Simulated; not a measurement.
# Er2Co4, r2SCAN: a self-consistent calculation at fixed positions

Program: an electronic-structure code (development build), plane waves with its own PAW datasets. The cell is a known structure type with other elements put in, at an estimated volume. It was generated, and needn't be a real material.

## Input

Lengths are in Å, energies in eV and positions fractional. Keys for the starting density, mixing and convergence are left out.

```yaml
crystal:
  lattice:
    - [0.0, 3.443497, 3.443497]
    - [3.443497, 0.0, 3.443497]
    - [3.443497, 3.443497, 0.0]
  atoms:
    - { symbol: Er, position: [0.0, 0.0, 0.0] }
    - { symbol: Er, position: [0.25, 0.25, 0.25] }
    - { symbol: Co, position: [0.625, 0.625, 0.625] }
    - { symbol: Co, position: [0.125, 0.625, 0.625] }
    - { symbol: Co, position: [0.625, 0.625, 0.125] }
    - { symbol: Co, position: [0.625, 0.125, 0.625] }
kpoints:
  mp_grid: { grid: [5, 5, 5], shift: [0.0, 0.0, 0.0] }
magnetization:
  spin_polarized: false
scf:
  occupations: { method: fermi_dirac }
  lower_state_search: "off"
hamiltonian:
  pseudopotentials: { kind: paw }
  xc: r2scan
basis:
  ecutwfc: 500
```

## Result

- Free energy: -44718.7156 eV per cell, -7453.1193 eV per atom (its zero depends on the PAW datasets)
- Energy extrapolated to zero smearing: -44718.2349 eV per cell
- Valence electrons: 112
- k-points at the start of the run: 10
- Spin: not polarised

Electrons near each atom are the smooth valence density's integral over a sphere (radii in Å: Er 1.40, Co 1.39). The spheres may overlap, only waves up to 11 Å⁻¹ are summed, and the values aren't ionic charges.

| Atom | Electrons |
|---|---|
| Er 1 | 20.26 |
| Er 2 | 20.26 |
| Co 3 | 17.15 |
| Co 4 | 17.15 |
| Co 5 | 17.15 |
| Co 6 | 17.15 |

Long-wave Fourier components of the smooth valence density, as its integral over the cell times exp(-iG·r), in electrons:

| h k l | d, Å | Re | Im |
|---|---|---|---|
| 0 1 0 | 3.976 | -3.15 | 3.15 |
| 1 0 0 | 3.976 | -3.15 | 3.15 |
| 1 1 1 | 3.976 | -3.15 | -3.15 |
| 0 0 1 | 3.976 | -3.15 | 3.15 |
| 1 1 2 | 2.435 | 24.7 | 0.00 |
| 1 2 1 | 2.435 | 24.7 | 0.00 |
| 1 -1 0 | 2.435 | 24.7 | 0.00 |
| 2 1 1 | 2.435 | 24.7 | 0.00 |
| 0 1 -1 | 2.435 | 24.7 | 0.00 |
| 1 0 -1 | 2.435 | 24.7 | 0.00 |
| 0 2 1 | 2.076 | 24.6 | 24.6 |
| 1 2 0 | 2.076 | 24.6 | 24.6 |
| 1 2 2 | 2.076 | 24.6 | -24.6 |
| 1 -1 1 | 2.076 | 24.6 | -24.6 |

A later search on this cell and these settings reached a state 21 meV per atom lower, so the state above isn't the ground state.
